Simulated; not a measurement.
# BrYS4BiNi, PBE: a self-consistent calculation at fixed positions

Program: an electronic-structure code (development build), plane waves with its own PAW datasets. The cell is a crystal's, with a point defect. It was generated, and needn't be a real material.

## Input

Lengths are in Å, energies in eV and positions fractional. Keys for the starting density, mixing and convergence are left out.

```yaml
crystal:
  lattice:
    - [4.240572, -0.008508, 0.01948]
    - [-0.008508, 4.213024, -0.008205]
    - [0.046052, -0.019396, 9.955964]
  atoms:
    - { symbol: Br, position: [0.998948, 0.955281, 0.521168] }
    - { symbol: "Y", position: [0.05236, 0.973985, 0.996464] }
    - { symbol: S, position: [0.516499, 0.050984, 0.855201] }
    - { symbol: S, position: [0.063542, 0.476486, 0.856017] }
    - { symbol: S, position: [0.45268, 0.002633, 0.151656] }
    - { symbol: S, position: [0.978393, 0.540692, 0.160571] }
    - { symbol: Bi, position: [0.527, 0.54028, 0.718405] }
    - { symbol: Ni, position: [0.438822, 0.495, 0.276453] }
kpoints:
  mp_grid: { grid: [4, 4, 2], shift: [0.5, 0.5, 0.5] }
magnetization:
  spin_polarized: false
scf:
  occupations: { method: gaussian, width: 0.1112 }
  lower_state_search: "off"
hamiltonian:
  pseudopotentials: { kind: paw }
  xc: pbe
total_charge: 1
basis:
  ecutwfc: 420
```

## Result

- Free energy: -28485.1609 eV per cell, -3560.6451 eV per atom (its zero depends on the PAW datasets)
- Energy extrapolated to zero smearing: -28485.1384 eV per cell
- Valence electrons: 74
- k-points at the start of the run: 16
- Spin: not polarised

Electrons near each atom are the smooth valence density's integral over a sphere (radii in Å: Br 1.40, Y 1.40, S 1.32, Bi 1.40, Ni 1.38). The spheres may overlap, only waves up to 11 Å⁻¹ are summed, and the values aren't ionic charges.

| Atom | Electrons |
|---|---|
| Br 1 | 5.89 |
| Y 2 | 9.44 |
| S 3 | 5.60 |
| S 4 | 5.60 |
| S 5 | 5.32 |
| S 6 | 5.26 |
| Bi 7 | 12.79 |
| Ni 8 | 17.15 |

Long-wave Fourier components of the smooth valence density, as its integral over the cell times exp(-iG·r), in electrons:

| h k l | d, Å | Re | Im |
|---|---|---|---|
| 0 0 1 | 9.956 | 11.0 | -2.92 |
| 0 0 2 | 4.978 | -18.0 | 0.29 |
| 1 0 0 | 4.240 | -13.0 | -8.11 |
| 0 1 0 | 4.213 | -13.7 | 3.66 |
| 1 0 1 | 3.914 | -0.49 | 1.67 |
| 1 0 -1 | 3.888 | 13.0 | -7.14 |
| 0 1 -1 | 3.885 | 8.17 | -7.02 |
| 0 1 1 | 3.874 | 6.20 | 4.96 |
| 0 0 3 | 3.318 | 2.73 | 8.39 |
| 1 0 2 | 3.243 | 31.0 | 0.39 |
| 0 1 -2 | 3.222 | 26.5 | 2.51 |
| 1 0 -2 | 3.213 | 25.4 | 3.76 |
| 0 1 2 | 3.210 | 32.6 | -1.86 |
| 1 -1 0 | 2.995 | 18.1 | 1.04 |

This state isn't known to be the ground state.
